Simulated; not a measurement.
# Y2Sb2Ni2, PBE: a self-consistent calculation at fixed positions

Program: an electronic-structure code (development build), plane waves with its own PAW datasets. The cell is disordered. It was generated, and needn't be a real material.

## Input

Lengths are in Å, energies in eV and positions fractional. Keys for the starting density, mixing and convergence are left out.

```yaml
crystal:
  lattice:
    - [5.128462, 0.380314, -0.344926]
    - [0.168128, 5.216366, -0.518047]
    - [0.228801, -0.276966, 4.932483]
  atoms:
    - { symbol: "Y", position: [0.69043, 0.77006, 0.155948] }
    - { symbol: "Y", position: [0.672278, 0.142038, 0.727183] }
    - { symbol: Sb, position: [0.924713, 0.278056, 0.251789] }
    - { symbol: Sb, position: [0.456692, 0.628089, 0.622603] }
    - { symbol: Ni, position: [0.182815, 0.00478, 0.5287] }
    - { symbol: Ni, position: [0.115146, 0.42143, 0.840165] }
kpoints:
  mp_grid: { grid: [4, 4, 4], shift: [0.0, 0.0, 0.0] }
magnetization:
  spin_polarized: false
scf:
  occupations: { method: fermi_dirac }
  lower_state_search: "off"
hamiltonian:
  pseudopotentials: { kind: paw }
  xc: pbe
basis:
  ecutwfc: 420
```

## Result

- Free energy: -32345.6267 eV per cell, -5390.9378 eV per atom (its zero depends on the PAW datasets)
- Energy extrapolated to zero smearing: -32345.5648 eV per cell
- Valence electrons: 88
- k-points at the start of the run: 36
- Spin: not polarised

Electrons near each atom are the smooth valence density's integral over a sphere (radii in Å: Y 1.40, Sb 1.40, Ni 1.38). The spheres may overlap, only waves up to 11 Å⁻¹ are summed, and the values aren't ionic charges.

| Atom | Electrons |
|---|---|
| Y 1 | 9.08 |
| Y 2 | 9.16 |
| Sb 3 | 13.43 |
| Sb 4 | 13.50 |
| Ni 5 | 17.79 |
| Ni 6 | 17.59 |

Long-wave Fourier components of the smooth valence density, as the integral over the cell of the density times exp(-iG·r), in electrons:

| h k l | d, Å | Re | Im |
|---|---|---|---|
| 0 1 0 | 5.152 | -2.54 | -9.69 |
| 1 0 0 | 5.122 | 11.1 | -8.47 |
| 0 0 1 | 4.887 | -12.6 | 14.1 |
| 1 1 0 | 3.849 | -0.46 | -21.6 |
| 0 1 -1 | 3.848 | -17.8 | 3.93 |
| 1 0 -1 | 3.550 | -10.3 | 18.7 |
| 1 0 1 | 3.522 | 22.4 | 5.83 |
| 1 -1 0 | 3.449 | -0.59 | 21.2 |
| 0 1 1 | 3.305 | -15.3 | -12.2 |
| 1 1 -1 | 3.215 | -9.56 | 17.5 |
| 1 -1 1 | 2.954 | -13.9 | 11.0 |
| 1 1 1 | 2.863 | -31.1 | 14.1 |
| 1 -1 -1 | 2.699 | -2.08 | 16.8 |
| 0 2 0 | 2.576 | 6.75 | 1.45 |

This state isn't known to be the ground state. Spin polarisation was switched off, and a magnetic state may lie much lower.
